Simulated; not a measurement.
# O4Rh2, PBE: a self-consistent calculation at fixed positions

Program: an electronic-structure code (development build), plane waves with its own PAW datasets. The cell matches entry 1538934 of the Crystallography Open Database, at 1.000 times its volume per atom.

## Input

Lengths are in Å, energies in eV and positions fractional. Keys for the starting density, mixing and convergence are left out.

```yaml
crystal:
  lattice:
    - [4.489343, 0.0, 0.0]
    - [0.0, 4.489343, 0.0]
    - [0.0, 0.0, 3.090236]
  atoms:
    - { symbol: O, position: [0.307, 0.307, 0.0] }
    - { symbol: O, position: [0.193, 0.807, 0.5] }
    - { symbol: O, position: [0.693, 0.693, 0.0] }
    - { symbol: O, position: [0.807, 0.193, 0.5] }
    - { symbol: Rh, position: [0.0, 0.0, 0.0] }
    - { symbol: Rh, position: [0.5, 0.5, 0.5] }
kpoints:
  mp_grid: { grid: [4, 4, 6], shift: [0.0, 0.0, 0.0] }
magnetization:
  spin_polarized: false
scf:
  occupations: { method: fermi_dirac }
  lower_state_search: "off"
hamiltonian:
  pseudopotentials: { kind: paw }
  xc: pbe
basis:
  ecutwfc: 420
```

## Result

- Free energy: -15070.4775 eV per cell, -2511.7463 eV per atom (its zero depends on the PAW datasets)
- Energy extrapolated to zero smearing: -15070.4164 eV per cell
- Valence electrons: 58
- k-points at the start of the run: 24
- Spin: not polarised

Electrons near each atom are the smooth valence density's integral over a sphere (radii in Å: O 0.95, Rh 1.40). The spheres may overlap, only waves up to 11 Å⁻¹ are summed, and the values aren't ionic charges.

| Atom | Electrons |
|---|---|
| O 1 | 5.71 |
| O 2 | 5.71 |
| O 3 | 5.71 |
| O 4 | 5.71 |
| Rh 5 | 17.00 |
| Rh 6 | 17.00 |

Long-wave Fourier components of the smooth valence density, as its integral over the cell times exp(-iG·r), in electrons:

| h k l | d, Å | Re | Im |
|---|---|---|---|
| 1 1 0 | 3.174 | 24.1 | 0.00 |
| 1 -1 0 | 3.174 | 24.1 | 0.00 |
| 0 1 1 | 2.546 | 12.6 | 0.00 |
| 0 1 -1 | 2.546 | 12.6 | 0.00 |
| 1 0 1 | 2.546 | 12.6 | 0.00 |
| 1 0 -1 | 2.546 | 12.6 | 0.00 |
| 0 2 0 | 2.245 | 5.35 | 0.00 |
| 2 0 0 | 2.245 | 5.35 | 0.00 |
| 1 1 1 | 2.214 | -11.9 | 0.00 |
| 1 1 -1 | 2.214 | -11.9 | 0.00 |
| 1 -1 1 | 2.214 | 11.9 | 0.00 |
| 1 -1 -1 | 2.214 | 11.9 | 0.00 |
| 1 2 0 | 2.008 | 7.44 | 0.00 |
| 1 -2 0 | 2.008 | -7.44 | 0.00 |

This state isn't known to be the ground state.
